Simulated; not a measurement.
# Rb2O2Rh, PBE with spin-orbit coupling: a self-consistent calculation at fixed positions

Program: an electronic-structure code (development build), plane waves with its own PAW datasets. The cell is a known structure type with other elements put in, then strained and with its atoms displaced. It was generated, and needn't be a real material.

## Input

Lengths are in Å, energies in eV and positions fractional. Keys for the starting density, mixing and convergence are left out.

```yaml
crystal:
  lattice:
    - [-0.012313, 4.303446, -0.066791]
    - [4.262277, -0.012313, -0.034436]
    - [2.179314, 2.250948, -6.680882]
  atoms:
    - { symbol: Rb, position: [0.345484, 0.359916, 0.307737] }
    - { symbol: Rb, position: [0.644748, 0.66036, 0.689344] }
    - { symbol: O, position: [0.126758, 0.121774, 0.748343] }
    - { symbol: O, position: [0.881112, 0.877812, 0.256017] }
    - { symbol: Rh, position: [0.003746, 0.002504, 0.002568] }
kpoints:
  mp_grid: { grid: [5, 5, 3], shift: [0.5, 0.5, 0.0] }
magnetization:
  noncollinear: true
  spin_orbit: true
scf:
  occupations: { method: fermi_dirac, width: 0.1227 }
hamiltonian:
  pseudopotentials: { kind: paw_fr }
  xc: pbe
basis:
  ecutwfc: 420
```

## Result

- Free energy: -14074.0766 eV per cell, -2814.8153 eV per atom (its zero depends on the PAW datasets)
- Energy extrapolated to zero smearing: -14073.9436 eV per cell
- Valence electrons: 47
- k-points at the start of the run: 38
- Spin: spinor wavefunctions, with every site's spin moment under 0.01 μB

Electrons near each atom are the smooth valence density's integral over a sphere (radii in Å: Rb 1.40, O 0.95, Rh 1.40). The spheres may overlap, only waves up to 11 Å⁻¹ are summed, and the values aren't ionic charges.

| Atom | Electrons |
|---|---|
| Rb 1 | 7.47 |
| Rb 2 | 7.47 |
| O 3 | 5.75 |
| O 4 | 5.76 |
| Rh 5 | 17.52 |

Long-wave Fourier components of the smooth valence density, as its integral over the cell times exp(-iG·r), in electrons:

| h k l | d, Å | Re | Im |
|---|---|---|---|
| 0 0 1 | 6.627 | 9.80 | -0.29 |
| 1 0 1 | 4.130 | 13.9 | -1.04 |
| 0 1 1 | 4.077 | 13.8 | -0.17 |
| 1 0 0 | 4.054 | 13.7 | -0.69 |
| 0 1 0 | 4.038 | 13.7 | 0.23 |
| 0 0 2 | 3.314 | -4.75 | -0.24 |
| 1 0 2 | 3.132 | 12.7 | 0.17 |
| 0 1 2 | 3.093 | 12.5 | -0.73 |
| 0 1 -1 | 3.042 | 12.5 | -0.69 |
| 1 -1 0 | 3.037 | 28.1 | 0.48 |
| 1 0 -1 | 3.035 | 12.4 | 0.17 |
| 1 1 1 | 3.018 | 27.9 | -1.12 |
| 1 1 2 | 2.783 | 5.80 | -0.62 |
| 1 -1 1 | 2.772 | 6.72 | -0.51 |

A later search on this cell and these settings reached a state 10 meV per atom lower, so the state above isn't the ground state.
